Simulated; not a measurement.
# Se4Sc4, ωPBEh: a self-consistent calculation at fixed positions

Program: an electronic-structure code (development build), plane waves with its own PAW datasets. The cell is strained, with displaced atoms. It was generated, and needn't be a real material.

## Input

Lengths are in Å, energies in eV and positions fractional. Keys for the starting density, mixing and convergence are left out.

```yaml
crystal:
  lattice:
    - [-2.668327, 0.012375, 2.730905]
    - [2.758929, -5.43104, 2.796758]
    - [2.640453, 5.337313, 2.72778]
  atoms:
    - { symbol: Se, position: [0.00458, 0.245008, 0.75173] }
    - { symbol: Se, position: [0.003091, 0.760924, 0.249931] }
    - { symbol: Se, position: [0.498983, 0.255676, 0.261393] }
    - { symbol: Se, position: [0.48787, 0.755428, 0.7554] }
    - { symbol: Sc, position: [0.019962, 0.004099, 0.012549] }
    - { symbol: Sc, position: [0.986479, 0.505681, 0.505911] }
    - { symbol: Sc, position: [0.501933, 0.997337, 0.498176] }
    - { symbol: Sc, position: [0.485977, 0.487884, 0.988334] }
kpoints:
  mp_grid: { grid: [3, 2, 2], shift: [0, 0, 0] }
magnetization:
  spin_polarized: false
scf:
  occupations: { method: fermi_dirac, width: 0.0503 }
hamiltonian:
  pseudopotentials: { kind: paw }
  xc: wpbeh
basis:
  ecutwfc: 420
```

## Result

The hybrid ran on the mesh above. Its free energy and density were then corrected to a 5×3×3 mesh, by adding the change that a PBE run showed between the two meshes.

- Free energy: -30441.2614 eV per cell, -3805.1577 eV per atom (its zero depends on the PAW datasets)
- Valence electrons: 108
- k-points at the start of the run: 8
- Spin: not polarised

Electrons near each atom are the smooth valence density's integral over a sphere (radii in Å: Se 1.40, Sc 1.40). The spheres may overlap, only waves up to 11 Å⁻¹ are summed, and the values aren't ionic charges.

| Atom | Electrons |
|---|---|
| Se 1 | 15.34 |
| Se 2 | 15.33 |
| Se 3 | 15.34 |
| Se 4 | 15.34 |
| Sc 5 | 9.63 |
| Sc 6 | 9.57 |
| Sc 7 | 9.62 |
| Sc 8 | 9.58 |

Long-wave Fourier components of the smooth valence density, as the integral over the cell of the density times exp(-iG·r), in electrons:

| h k l | d, Å | Re | Im |
|---|---|---|---|
| 0 1 0 | 6.348 | 1.47 | -0.50 |
| 0 0 1 | 6.203 | -0.43 | 0.21 |
| 0 1 -1 | 5.383 | 0.02 | 1.30 |
| 0 1 1 | 3.861 | 0.10 | -1.12 |
| 1 0 0 | 3.817 | -0.03 | -2.53 |
| 1 1 0 | 3.293 | 1.71 | -0.33 |
| 0 2 -1 | 3.285 | -2.07 | 0.89 |
| 1 0 1 | 3.284 | 1.44 | -2.88 |
| 1 -1 0 | 3.250 | 0.49 | -1.30 |
| 0 1 -2 | 3.224 | -2.28 | 1.01 |
| 1 0 -1 | 3.219 | -0.30 | -1.44 |
| 0 2 0 | 3.174 | -18.9 | 2.87 |
| 1 -1 1 | 3.124 | -18.9 | -0.46 |
| 1 1 -1 | 3.103 | -18.8 | 0.16 |

This state isn't known to be the ground state.
